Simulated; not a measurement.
# Zn3N3In, a composed functional: a self-consistent calculation at fixed positions

Program: an electronic-structure code (development build), plane waves with its own PAW datasets. The cell is a crystal's, with a point defect. It was generated, and needn't be a real material.

## Input

Lengths are in Å, energies in eV and positions fractional. Keys for the starting density, mixing and convergence are left out.

```yaml
crystal:
  lattice:
    - [2.470451, 4.241228, -0.06341]
    - [-2.425313, 4.215168, -0.012779]
    - [-0.041905, -0.036407, 4.083213]
  atoms:
    - { symbol: Zn, position: [0.505901, 0.482469, 0.984493] }
    - { symbol: Zn, position: [0.497167, 0.002691, 0.010585] }
    - { symbol: Zn, position: [0.991951, 0.504969, 0.998414] }
    - { symbol: "N", position: [0.001619, 0.994363, 0.999427] }
    - { symbol: "N", position: [0.334807, 0.320069, 0.489625] }
    - { symbol: "N", position: [0.671366, 0.676309, 0.502578] }
    - { symbol: In, position: [0.908229, 0.90138, 0.498385] }
kpoints:
  mp_grid: { grid: [3, 3, 3], shift: [0, 0, 0] }
magnetization:
  spin_polarized: false
scf:
  occupations: { method: fermi_dirac }
hamiltonian:
  pseudopotentials: { kind: paw }
  xc:
    exchange: pbe
    correlation: pbe
    exx: { coeff: 0.469, omega: 0.302 }
basis:
  ecutwfc: 420
```

## Result

The hybrid ran on the mesh above. Its free energy and density were then corrected to a 4×4×5 mesh, by adding the change that a PBE run showed between the two meshes.

- Free energy: -16703.8332 eV per cell, -2386.2619 eV per atom (its zero depends on the PAW datasets)
- Valence electrons: 64
- k-points at the start of the run: 14
- Spin: not polarised

Electrons near each atom are the smooth valence density's integral over a sphere (radii in Å: Zn 1.40, N 1.02, In 1.40). The spheres may overlap, only waves up to 11 Å⁻¹ are summed, and the values aren't ionic charges.

| Atom | Electrons |
|---|---|
| Zn 1 | 11.25 |
| Zn 2 | 11.41 |
| Zn 3 | 11.39 |
| N 4 | 4.73 |
| N 5 | 4.53 |
| N 6 | 4.69 |
| In 7 | 11.87 |

Long-wave Fourier components of the smooth valence density, as its integral over the cell times exp(-iG·r), in electrons:

| h k l | d, Å | Re | Im |
|---|---|---|---|
| 1 0 0 | 4.255 | -1.76 | 5.92 |
| 1 1 0 | 4.228 | -6.93 | 9.46 |
| 0 1 0 | 4.217 | -1.47 | 4.67 |
| 0 0 1 | 4.082 | 15.3 | 0.10 |
| 1 0 -1 | 2.986 | -7.57 | -3.46 |
| 1 1 -1 | 2.963 | -4.07 | -7.68 |
| 0 1 1 | 2.946 | -8.06 | -6.38 |
| 0 1 -1 | 2.920 | -7.78 | -3.51 |
| 1 1 1 | 2.911 | -3.59 | -4.90 |
| 1 0 1 | 2.907 | -7.97 | -3.65 |
| 2 1 0 | 2.454 | -0.55 | 5.31 |
| 1 -1 0 | 2.447 | 6.93 | -2.55 |
| 1 2 0 | 2.432 | -0.77 | 4.82 |
| 2 0 0 | 2.128 | 22.4 | 5.28 |

This state isn't known to be the ground state.
